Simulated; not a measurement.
# HoTl3, a composed functional: a self-consistent calculation at fixed positions

Program: an electronic-structure code (development build), plane waves with its own PAW datasets. The cell is a known structure type with other elements put in, at an estimated volume. It was generated, and needn't be a real material.

## Input

Lengths are in Å, energies in eV and positions fractional. Keys for the starting density, mixing and convergence are left out.

```yaml
crystal:
  lattice:
    - [4.63388611, 0.0, 0.0]
    - [0.0, 4.63388611, 0.0]
    - [0.0, 0.0, 4.63388611]
  atoms:
    - { symbol: Ho, position: [0.0, 0.0, 0.0] }
    - { symbol: Tl, position: [0.0, 0.5, 0.5] }
    - { symbol: Tl, position: [0.5, 0.0, 0.5] }
    - { symbol: Tl, position: [0.5, 0.5, 0.0] }
kpoints:
  mp_grid: { grid: [4, 4, 4], shift: [0.5, 0.5, 0.5] }
magnetization:
  spin_polarized: false
scf:
  occupations: { method: fermi_dirac }
  lower_state_search: standard
hamiltonian:
  pseudopotentials: { kind: paw }
  xc: { exchange: r2scan, correlation: pbesol }
basis:
  ecutwfc: 500
```

## Result

- Free energy: -45759.1661 eV per cell, -11439.7915 eV per atom (its zero depends on the PAW datasets)
- Energy extrapolated to zero smearing: -45758.9627 eV per cell
- Valence electrons: 60
- k-points at the start of the run: 32 (the crystal's symmetry wasn't imposed)
- Spin: not polarised

Electrons near each atom are the smooth valence density's integral over a sphere (radii in Å: Ho 1.40, Tl 1.40). The spheres may overlap, only waves up to 11 Å⁻¹ are summed, and the values aren't ionic charges.

| Atom | Electrons |
|---|---|
| Ho 1 | 18.92 |
| Tl 2 | 11.38 |
| Tl 3 | 11.38 |
| Tl 4 | 11.38 |

Long-wave Fourier components of the smooth valence density, as its integral over the cell times exp(-iG·r), in electrons:

| h k l | d, Å | Re | Im |
|---|---|---|---|
| 0 0 1 | 4.634 | 7.23 | 0.00 |
| 0 1 0 | 4.634 | 7.23 | 0.00 |
| 1 0 0 | 4.634 | 7.23 | 0.00 |
| 0 1 1 | 3.277 | 6.67 | 0.00 |
| 0 1 -1 | 3.277 | 6.67 | 0.00 |
| 1 0 1 | 3.277 | 6.67 | 0.00 |
| 1 0 -1 | 3.277 | 6.67 | 0.00 |
| 1 1 0 | 3.277 | 6.67 | 0.00 |
| 1 -1 0 | 3.277 | 6.67 | 0.00 |
| 1 1 1 | 2.675 | 30.6 | 0.00 |
| 1 1 -1 | 2.675 | 30.6 | 0.00 |
| 1 -1 1 | 2.675 | 30.6 | 0.00 |
| 1 -1 -1 | 2.675 | 30.6 | 0.00 |
| 0 0 2 | 2.317 | 25.8 | 0.00 |

This state isn't known to be the ground state.
